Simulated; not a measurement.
# Ta2K4S8Tl2, r2SCAN: a self-consistent calculation at fixed positions

Program: an electronic-structure code (development build), plane waves with its own PAW datasets. The cell is a known structure type with other elements put in, then strained and with its atoms displaced. It was generated, and needn't be a real material.

## Input

Lengths are in Å, energies in eV and positions fractional. Keys for the starting density, mixing and convergence are left out.

```yaml
crystal:
  lattice:
    - [-5.927594, -0.011898, -0.069808]
    - [3.097108, -0.121911, 11.109177]
    - [2.977038, 6.353527, -0.03961]
  atoms:
    - { symbol: Ta, position: [0.369697, 0.750773, 0.746083] }
    - { symbol: Ta, position: [0.632475, 0.249671, 0.250882] }
    - { symbol: K, position: [0.556274, 0.112833, 0.744917] }
    - { symbol: K, position: [0.199299, 0.39168, 0.750029] }
    - { symbol: K, position: [0.442671, 0.886402, 0.255991] }
    - { symbol: K, position: [0.811092, 0.612393, 0.251652] }
    - { symbol: S, position: [0.248261, 0.133018, 0.045826] }
    - { symbol: S, position: [0.880042, 0.13242, 0.452569] }
    - { symbol: S, position: [0.574779, 0.3677, 0.458206] }
    - { symbol: S, position: [0.784003, 0.365613, 0.0453] }
    - { symbol: S, position: [0.741858, 0.867268, 0.949189] }
    - { symbol: S, position: [0.115113, 0.867577, 0.544556] }
    - { symbol: S, position: [0.431879, 0.633543, 0.543996] }
    - { symbol: S, position: [0.208692, 0.633597, 0.955097] }
    - { symbol: Tl, position: [0.863457, 0.747681, 0.749561] }
    - { symbol: Tl, position: [0.119996, 0.24784, 0.2443] }
kpoints:
  mp_grid: { grid: [4, 2, 3], shift: [0.0, 0.0, 0.5] }
magnetization:
  spin_polarized: false
scf:
  occupations: { method: fermi_dirac }
  lower_state_search: "off"
hamiltonian:
  pseudopotentials: { kind: paw }
  xc: r2scan
basis:
  ecutwfc: 500
```

## Result

- Free energy: -56233.6543 eV per cell, -3514.6034 eV per atom (its zero depends on the PAW datasets)
- Energy extrapolated to zero smearing: -56233.5962 eV per cell
- Valence electrons: 136
- k-points at the start of the run: 14
- Spin: not polarised

Electrons near each atom are the smooth valence density's integral over a sphere (radii in Å: Ta 1.40, K 1.40, S 1.32, Tl 1.40). The spheres may overlap, only waves up to 11 Å⁻¹ are summed, and the values aren't ionic charges.

| Atom | Electrons |
|---|---|
| Ta 1 | 11.85 |
| Ta 2 | 11.86 |
| K 3 | 7.83 |
| K 4 | 7.83 |
| K 5 | 7.83 |
| K 6 | 7.83 |
| S 7 | 5.53 |
| S 8 | 5.56 |
| S 9 | 5.48 |
| S 10 | 5.59 |
| S 11 | 5.58 |
| S 12 | 5.52 |
| S 13 | 5.56 |
| S 14 | 5.52 |
| Tl 15 | 11.70 |
| Tl 16 | 11.68 |

Long-wave Fourier components of the smooth valence density, as its integral over the cell times exp(-iG·r), in electrons:

| h k l | d, Å | Re | Im |
|---|---|---|---|
| 0 1 0 | 11.070 | -0.04 | 0.19 |
| 0 0 1 | 6.346 | -0.62 | 0.12 |
| 0 1 -1 | 5.562 | 30.7 | -0.41 |
| 0 2 0 | 5.535 | -40.7 | -0.57 |
| 0 1 1 | 5.451 | -31.2 | -1.09 |
| 1 -1 0 | 5.248 | -7.40 | 0.53 |
| 1 -1 -1 | 5.241 | 7.56 | -0.70 |
| 1 0 -1 | 5.213 | -6.66 | 0.97 |
| 1 0 0 | 5.173 | -7.27 | 0.93 |
| 1 -2 0 | 4.404 | -4.00 | 0.00 |
| 1 -2 -1 | 4.372 | -3.88 | 0.10 |
| 1 1 -1 | 4.323 | 4.54 | 0.85 |
| 1 1 0 | 4.274 | -3.18 | -0.64 |
| 0 2 -1 | 4.220 | 0.05 | -0.44 |

This state isn't known to be the ground state.
